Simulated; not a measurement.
# Au3RbSe2, r2SCAN: a self-consistent calculation at fixed positions

Program: an electronic-structure code (development build), plane waves with its own PAW datasets. The cell is strained, with displaced atoms. It was generated, and needn't be a real material.

## Input

Lengths are in Å, energies in eV and positions fractional. Keys for the starting density, mixing and convergence are left out.

```yaml
crystal:
  lattice:
    - [6.179751, -0.007254, -0.054679]
    - [-3.096157, 5.465721, 0.073249]
    - [-0.046735, 0.04531, 5.323366]
  atoms:
    - { symbol: Au, position: [0.501495, 0.987761, 0.986892] }
    - { symbol: Au, position: [0.990256, 0.500908, 0.003061] }
    - { symbol: Au, position: [0.495664, 0.491478, 0.001693] }
    - { symbol: Rb, position: [0.009053, 0.990267, 0.504917] }
    - { symbol: Se, position: [0.660062, 0.342365, 0.322231] }
    - { symbol: Se, position: [0.328511, 0.663797, 0.677684] }
kpoints:
  mp_grid: { grid: [4, 4, 4], shift: [0.5, 0.5, 0.0] }
magnetization:
  spin_polarized: false
scf:
  occupations: { method: fermi_dirac, width: 0.1424 }
  lower_state_search: "off"
hamiltonian:
  pseudopotentials: { kind: paw }
  xc: r2scan
basis:
  ecutwfc: 500
```

## Result

- Free energy: -53727.5734 eV per cell, -8954.5956 eV per atom (its zero depends on the PAW datasets)
- Energy extrapolated to zero smearing: -53727.5732 eV per cell
- Valence electrons: 98
- k-points at the start of the run: 32
- Spin: not polarised

Electrons near each atom are the smooth valence density's integral over a sphere (radii in Å: Au 1.40, Rb 1.40, Se 1.40). The spheres may overlap, only waves up to 11 Å⁻¹ are summed, and the values aren't ionic charges.

| Atom | Electrons |
|---|---|
| Au 1 | 17.81 |
| Au 2 | 17.85 |
| Au 3 | 17.92 |
| Rb 4 | 7.44 |
| Se 5 | 15.16 |
| Se 6 | 15.15 |

Long-wave Fourier components of the smooth valence density, as the integral over the cell of the density times exp(-iG·r), in electrons:

| h k l | d, Å | Re | Im |
|---|---|---|---|
| 0 1 0 | 5.462 | -24.5 | 1.18 |
| 1 -1 0 | 5.383 | -22.4 | -1.63 |
| 1 0 0 | 5.373 | -23.7 | -0.18 |
| 0 0 1 | 5.322 | 29.4 | 1.05 |
| 0 1 1 | 3.844 | -32.6 | 2.07 |
| 1 -1 -1 | 3.830 | 5.70 | 2.77 |
| 1 0 -1 | 3.795 | -32.8 | 1.51 |
| 0 1 -1 | 3.780 | 5.39 | -2.14 |
| 1 0 1 | 3.768 | 5.45 | 0.69 |
| 1 -1 1 | 3.741 | -33.4 | -1.14 |
| 1 -2 0 | 3.140 | 14.4 | 4.74 |
| 1 1 0 | 3.134 | 14.4 | -0.14 |
| 2 -1 0 | 3.090 | 14.2 | -1.44 |
| 1 -2 -1 | 2.732 | -24.5 | 4.14 |

This state isn't known to be the ground state.
